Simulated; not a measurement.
# Co10Dy2, PBE: a self-consistent calculation at fixed positions

Program: an electronic-structure code (development build), plane waves with its own PAW datasets. The cell is strained, with displaced atoms. It was generated, and needn't be a real material.

## Input

Lengths are in Å, energies in eV and positions fractional. Keys for the starting density, mixing and convergence are left out.

```yaml
crystal:
  lattice:
    - [4.887792, 0.009555, 0.068941]
    - [-2.37921, 4.121884, 3.686617]
    - [2.492033, -4.323652, 3.969106]
  atoms:
    - { symbol: Co, position: [0.502914, 0.272874, 0.256831] }
    - { symbol: Co, position: [0.439627, 0.701567, 0.762243] }
    - { symbol: Co, position: [0.525222, 0.517751, 0.99003] }
    - { symbol: Co, position: [0.492066, 0.016463, 0.487782] }
    - { symbol: Co, position: [0.95127, 0.504098, 0.016614] }
    - { symbol: Co, position: [0.962298, 0.012176, 0.506415] }
    - { symbol: Co, position: [0.334704, 0.835185, 0.159072] }
    - { symbol: Co, position: [0.317382, 0.313598, 0.678317] }
    - { symbol: Co, position: [0.708714, 0.66098, 0.296323] }
    - { symbol: Co, position: [0.669748, 0.185954, 0.834368] }
    - { symbol: Dy, position: [0.989719, 0.038381, 0.997519] }
    - { symbol: Dy, position: [0.992982, 0.474589, 0.48941] }
kpoints:
  mp_grid: { grid: [4, 3, 3], shift: [0.5, 0.0, 0.5] }
magnetization:
  spin_polarized: false
scf:
  occupations: { method: fermi_dirac }
  lower_state_search: "off"
hamiltonian:
  pseudopotentials: { kind: paw }
  xc: pbe
basis:
  ecutwfc: 420
```

## Result

- Free energy: -72462.6917 eV per cell, -6038.5576 eV per atom (its zero depends on the PAW datasets)
- Energy extrapolated to zero smearing: -72461.6508 eV per cell
- Valence electrons: 210
- k-points at the start of the run: 18
- Spin: not polarised

Electrons near each atom are the smooth valence density's integral over a sphere (radii in Å: Co 1.39, Dy 1.40). The spheres may overlap, only waves up to 11 Å⁻¹ are summed, and the values aren't ionic charges.

| Atom | Electrons |
|---|---|
| Co 1 | 17.25 |
| Co 2 | 16.96 |
| Co 3 | 17.31 |
| Co 4 | 17.05 |
| Co 5 | 17.72 |
| Co 6 | 16.95 |
| Co 7 | 16.94 |
| Co 8 | 17.32 |
| Co 9 | 17.49 |
| Co 10 | 17.14 |
| Dy 11 | 18.11 |
| Dy 12 | 18.03 |

Long-wave Fourier components of the smooth valence density, as its integral over the cell times exp(-iG·r), in electrons:

| h k l | d, Å | Re | Im |
|---|---|---|---|
| 0 0 1 | 5.820 | 5.56 | -2.69 |
| 0 1 0 | 5.528 | -7.40 | -10.1 |
| 1 0 0 | 4.239 | -21.9 | 6.92 |
| 0 1 -1 | 4.223 | -33.4 | 7.25 |
| 1 -1 1 | 4.220 | -26.2 | -0.53 |
| 1 0 1 | 4.173 | 5.14 | 3.21 |
| 1 -1 0 | 4.064 | -0.22 | -2.77 |
| 0 1 1 | 3.823 | 0.97 | 7.12 |
| 1 -1 2 | 3.004 | -5.55 | 3.75 |
| 1 0 -1 | 2.976 | -12.2 | 6.23 |
| 1 1 0 | 2.933 | 6.60 | -7.25 |
| 0 0 2 | 2.910 | 19.8 | 1.50 |
| 1 0 2 | 2.908 | 25.7 | 4.78 |
| 1 -2 1 | 2.883 | 5.09 | 14.3 |

This state isn't known to be the ground state.
